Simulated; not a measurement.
# Ga2F2Zn2Sb2, LC-ωPBE: a self-consistent calculation at fixed positions

Program: an electronic-structure code (development build), plane waves with its own PAW datasets. The cell is a known structure type with other elements put in, then strained and with its atoms displaced. It was generated, and needn't be a real material.

## Input

Lengths are in Å, energies in eV and positions fractional. Keys for the starting density, mixing and convergence are left out.

```yaml
crystal:
  lattice:
    - [4.061723, -0.035718, -0.000914]
    - [-0.035718, 4.057015, -0.021072]
    - [-0.002014, -0.046428, 8.998428]
  atoms:
    - { symbol: Ga, position: [0.748387, 0.743584, 0.348308] }
    - { symbol: Ga, position: [0.257252, 0.251751, 0.651016] }
    - { symbol: F, position: [0.252334, 0.740147, 0.497715] }
    - { symbol: F, position: [0.752811, 0.252495, 0.493377] }
    - { symbol: Zn, position: [0.257051, 0.751336, 0.998881] }
    - { symbol: Zn, position: [0.755807, 0.254016, 0.005004] }
    - { symbol: Sb, position: [0.251576, 0.254273, 0.160853] }
    - { symbol: Sb, position: [0.740903, 0.755475, 0.835025] }
kpoints:
  mp_grid: { grid: [3, 3, 1], shift: [0, 0, 0] }
magnetization:
  spin_polarized: false
scf:
  occupations: { method: fermi_dirac }
hamiltonian:
  pseudopotentials: { kind: paw }
  xc: lc_wpbe
basis:
  ecutwfc: 420
```

## Result

The hybrid ran on the mesh above. Its free energy and density were then corrected to a 5×5×2 mesh, by adding the change that a PBE run showed between the two meshes.

- Free energy: -28789.1744 eV per cell, -3598.6468 eV per atom (its zero depends on the PAW datasets)
- Valence electrons: 94
- k-points at the start of the run: 5
- Spin: not polarised

Electrons near each atom are the smooth valence density's integral over a sphere (radii in Å: Ga 1.40, F 0.96, Zn 1.40, Sb 1.40). The spheres may overlap, only waves up to 11 Å⁻¹ are summed, and the values aren't ionic charges.

| Atom | Electrons |
|---|---|
| Ga 1 | 11.48 |
| Ga 2 | 11.46 |
| F 3 | 6.66 |
| F 4 | 6.66 |
| Zn 5 | 11.67 |
| Zn 6 | 11.67 |
| Sb 7 | 13.35 |
| Sb 8 | 13.31 |

Long-wave Fourier components of the smooth valence density, as its integral over the cell times exp(-iG·r), in electrons:

| h k l | d, Å | Re | Im |
|---|---|---|---|
| 0 0 1 | 8.998 | 9.34 | -0.52 |
| 0 0 2 | 4.499 | 15.0 | -0.08 |
| 1 0 0 | 4.061 | -1.36 | -0.01 |
| 0 1 0 | 4.056 | -1.09 | -0.02 |
| 0 1 -1 | 3.712 | 2.62 | -0.98 |
| 1 0 -1 | 3.703 | 0.72 | 0.51 |
| 1 0 1 | 3.701 | -0.97 | -0.93 |
| 0 1 1 | 3.684 | -1.32 | 0.61 |
| 0 1 -2 | 3.028 | 32.8 | -0.71 |
| 1 0 -2 | 3.015 | 32.8 | -0.43 |
| 1 0 2 | 3.014 | -31.9 | -0.61 |
| 0 0 3 | 2.999 | 5.50 | -2.11 |
| 0 1 2 | 2.997 | -33.5 | -0.23 |
| 1 -1 0 | 2.896 | 7.56 | 1.18 |

This state isn't known to be the ground state.
